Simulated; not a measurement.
# Rh3Sn3Tb3, PBE: a self-consistent calculation at fixed positions

Program: an electronic-structure code (development build), plane waves with its own PAW datasets. The cell is a known structure type with other elements put in, then strained and with its atoms displaced. It was generated, and needn't be a real material.

## Input

Lengths are in Å, energies in eV and positions fractional. Keys for the starting density, mixing and convergence are left out.

```yaml
crystal:
  lattice:
    - [7.596732, 0.032328, 0.12677]
    - [-3.770369, 6.250244, -0.049406]
    - [0.065083, 0.008287, 3.946234]
  atoms:
    - { symbol: Rh, position: [0.674471, 0.331872, 0.521941] }
    - { symbol: Rh, position: [0.334844, 0.682615, 0.495266] }
    - { symbol: Sn, position: [0.26258, 0.010981, 0.48976] }
    - { symbol: Sn, position: [0.742699, 0.742198, 0.505356] }
    - { symbol: Sn, position: [0.992843, 0.261052, 0.480398] }
    - { symbol: Rh, position: [0.005843, 0.990594, 0.996887] }
    - { symbol: Tb, position: [0.587454, 0.003209, 0.011975] }
    - { symbol: Tb, position: [0.409449, 0.398303, 0.002067] }
    - { symbol: Tb, position: [0.992023, 0.581503, 0.993199] }
kpoints:
  mp_grid: { grid: [3, 3, 5], shift: [0.0, 0.0, 0.0] }
magnetization:
  spin_polarized: false
scf:
  occupations: { method: fermi_dirac }
  lower_state_search: "off"
hamiltonian:
  pseudopotentials: { kind: paw }
  xc: pbe
basis:
  ecutwfc: 420
```

## Result

- Free energy: -67104.5598 eV per cell, -7456.0622 eV per atom (its zero depends on the PAW datasets)
- Energy extrapolated to zero smearing: -67103.3539 eV per cell
- Valence electrons: 150
- k-points at the start of the run: 23
- Spin: not polarised

Electrons near each atom are the smooth valence density's integral over a sphere (radii in Å: Rh 1.40, Sn 1.40, Tb 1.40). The spheres may overlap, only waves up to 11 Å⁻¹ are summed, and the values aren't ionic charges.

| Atom | Electrons |
|---|---|
| Rh 1 | 16.37 |
| Rh 2 | 16.28 |
| Sn 3 | 12.46 |
| Sn 4 | 12.40 |
| Sn 5 | 12.40 |
| Rh 6 | 16.39 |
| Tb 7 | 16.97 |
| Tb 8 | 16.94 |
| Tb 9 | 16.97 |

Long-wave Fourier components of the smooth valence density, as its integral over the cell times exp(-iG·r), in electrons:

| h k l | d, Å | Re | Im |
|---|---|---|---|
| 1 0 0 | 6.519 | -0.45 | 1.00 |
| 1 -1 0 | 6.470 | -3.23 | -3.51 |
| 0 1 0 | 6.266 | 0.90 | -1.38 |
| 0 0 1 | 3.945 | -1.00 | -0.52 |
| 2 -1 0 | 3.797 | 9.45 | -8.16 |
| 1 1 0 | 3.674 | 7.59 | 4.21 |
| 1 -2 0 | 3.647 | 12.1 | 5.80 |
| 1 0 1 | 3.422 | 4.42 | -0.61 |
| 1 -1 1 | 3.408 | 11.2 | -1.95 |
| 0 1 1 | 3.344 | 5.80 | -3.17 |
| 0 1 -1 | 3.332 | 6.00 | 1.28 |
| 1 0 -1 | 3.330 | 8.69 | -0.79 |
| 1 -1 -1 | 3.329 | 5.16 | -2.28 |
| 2 0 0 | 3.260 | 13.7 | 2.67 |

This state isn't known to be the ground state.
